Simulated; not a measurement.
# Ce3Au3In3, PBE +U: a self-consistent calculation at fixed positions

Program: an electronic-structure code (development build), plane waves with its own PAW datasets. The cell matches entry 1510084 of the Crystallography Open Database, at 1.000 times its volume per atom.

## Input

Lengths are in Å, energies in eV and positions fractional. Keys for the starting density, mixing and convergence are left out.

```yaml
crystal:
  lattice:
    - [7.69691741, 0.0, 0.0]
    - [-3.84845871, 6.66572245, 0.0]
    - [0.0, 0.0, 4.25540147]
  atoms:
    - { symbol: Ce, position: [0.585, 0.0, 0.5] }
    - { symbol: Ce, position: [0.415, 0.415, 0.5] }
    - { symbol: Ce, position: [0.0, 0.585, 0.5] }
    - { symbol: Au, position: [0.0, 0.0, 0.5] }
    - { symbol: Au, position: [0.3333, 0.6667, 0.0] }
    - { symbol: Au, position: [0.6667, 0.3333, 0.0] }
    - { symbol: In, position: [0.245, 0.0, 0.0] }
    - { symbol: In, position: [0.755, 0.755, 0.0] }
    - { symbol: In, position: [0.0, 0.245, 0.0] }
kpoints:
  mp_grid: { grid: [3, 3, 4], shift: [0.0, 0.0, 0.0] }
magnetization:
  spin_polarized: true
scf:
  occupations: { method: fermi_dirac }
hamiltonian:
  pseudopotentials: { kind: paw }
  xc: pbe
  hubbard: { projectors: atomic, sites: [{ species: Ce, l: f, u_eff: 4.88 }] }
basis:
  ecutwfc: 420
```

## Result

- Free energy: -75972.1797 eV per cell, -8441.3533 eV per atom (its zero depends on the PAW datasets)
- Energy extrapolated to zero smearing: -75972.0848 eV per cell
- Valence electrons: 132
- k-points at the start of the run: 12
- Spin: collinear
- Total spin moment of the cell: about 3.6 μB

Electrons near each atom are the smooth valence density's integral over a sphere (radii in Å: Ce 1.40, Au 1.40, In 1.40). The spheres may overlap, only waves up to 11 Å⁻¹ are summed, and the values aren't ionic charges. The spin moments are the program's own, from other spheres that don't overlap.

| Atom | Electrons | Spin moment, μB |
|---|---|---|
| Ce 1 | 9.30 | 1.04 |
| Ce 2 | 9.30 | 1.04 |
| Ce 3 | 9.30 | 1.04 |
| Au 4 | 17.96 | 0.00 |
| Au 5 | 17.93 | 0.02 |
| Au 6 | 17.93 | 0.02 |
| In 7 | 11.54 | 0.00 |
| In 8 | 11.55 | 0.00 |
| In 9 | 11.54 | 0.00 |

Long-wave Fourier components of the smooth valence density, as its integral over the cell times exp(-iG·r), in electrons:

| h k l | d, Å | Re | Im |
|---|---|---|---|
| 1 -1 0 | 6.666 | 5.20 | 0.00 |
| 1 0 0 | 6.666 | 5.22 | 0.00 |
| 0 1 0 | 6.666 | 5.22 | 0.00 |
| 0 0 1 | 4.255 | 22.4 | 0.00 |
| 1 -2 0 | 3.849 | 25.6 | -5.47 |
| 2 -1 0 | 3.849 | 25.6 | 5.47 |
| 1 1 0 | 3.849 | 25.6 | -5.47 |
| 1 -1 1 | 3.587 | -13.4 | 0.00 |
| 1 -1 -1 | 3.587 | -13.4 | 0.00 |
| 0 1 1 | 3.587 | -13.4 | 0.00 |
| 0 1 -1 | 3.587 | -13.4 | 0.00 |
| 1 0 1 | 3.587 | -13.4 | 0.00 |
| 1 0 -1 | 3.587 | -13.4 | 0.00 |
| 2 -2 0 | 3.333 | 2.24 | 0.00 |

This state isn't known to be the ground state. An open f shell has many self-consistent states, and a run often ends in a higher one.
